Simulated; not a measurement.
# Ag2NiF4, PBE: a self-consistent calculation at fixed positions

Program: an electronic-structure code (development build), plane waves with its own PAW datasets. The cell is a known structure type with other elements put in, then strained and with its atoms displaced. It was generated, and needn't be a real material.

## Input

Lengths are in Å, energies in eV and positions fractional. Keys for the starting density, mixing and convergence are left out.

```yaml
crystal:
  lattice:
    - [0.000844, 3.699869, -0.005416]
    - [3.697336, 0.000844, 0.005013]
    - [1.840916, 1.859189, -6.036626]
  atoms:
    - { symbol: Ag, position: [0.393617, 0.346304, 0.310382] }
    - { symbol: Ag, position: [0.651885, 0.602776, 0.731294] }
    - { symbol: Ni, position: [0.982439, 0.995982, 0.012036] }
    - { symbol: F, position: [0.507659, 0.982891, 0.991421] }
    - { symbol: F, position: [0.995356, 0.566097, 0.982148] }
    - { symbol: F, position: [0.147444, 0.100891, 0.69135] }
    - { symbol: F, position: [0.852771, 0.78109, 0.308132] }
kpoints:
  mp_grid: { grid: [5, 5, 3], shift: [0.5, 0.0, 0.5] }
magnetization:
  spin_polarized: true
scf:
  occupations: { method: gaussian, width: 0.0116 }
hamiltonian:
  pseudopotentials: { kind: paw }
  xc: pbe
basis:
  ecutwfc: 420
```

## Result

- Free energy: -24249.4003 eV per cell, -3464.2000 eV per atom (its zero depends on the PAW datasets)
- Energy extrapolated to zero smearing: -24249.4003 eV per cell
- Valence electrons: 84
- k-points at the start of the run: 38
- Spin: collinear
- Total spin moment of the cell: about 1.9 μB

Electrons near each atom are the smooth valence density's integral over a sphere (radii in Å: Ag 1.40, Ni 1.38, F 0.96). The spheres may overlap, only waves up to 11 Å⁻¹ are summed, and the values aren't ionic charges. The spin moments are the program's own, from other spheres that don't overlap.

| Atom | Electrons | Spin moment, μB |
|---|---|---|
| Ag 1 | 17.85 | 0.01 |
| Ag 2 | 17.89 | 0.01 |
| Ni 3 | 19.45 | 1.44 |
| F 4 | 6.81 | 0.08 |
| F 5 | 6.88 | 0.08 |
| F 6 | 6.70 | 0.05 |
| F 7 | 6.73 | 0.06 |

Long-wave Fourier components of the smooth valence density, as its integral over the cell times exp(-iG·r), in electrons:

| h k l | d, Å | Re | Im |
|---|---|---|---|
| 0 0 1 | 6.036 | 16.5 | 0.96 |
| 1 0 1 | 3.540 | 6.13 | 5.34 |
| 0 1 0 | 3.538 | 1.53 | 2.53 |
| 1 0 0 | 3.535 | 2.24 | 4.79 |
| 0 1 1 | 3.533 | 6.24 | 4.05 |
| 0 0 2 | 3.018 | -5.75 | 5.52 |
| 1 0 2 | 2.728 | 23.2 | -8.42 |
| 0 1 -1 | 2.726 | 23.7 | 6.41 |
| 1 0 -1 | 2.720 | 23.2 | 2.25 |
| 0 1 2 | 2.719 | 25.7 | -5.45 |
| 1 1 1 | 2.616 | 34.3 | 2.66 |
| 1 -1 0 | 2.615 | 34.1 | -10.8 |
| 1 -1 1 | 2.403 | -5.16 | 1.70 |
| 1 1 2 | 2.400 | -9.48 | 0.77 |

This state isn't known to be the ground state.
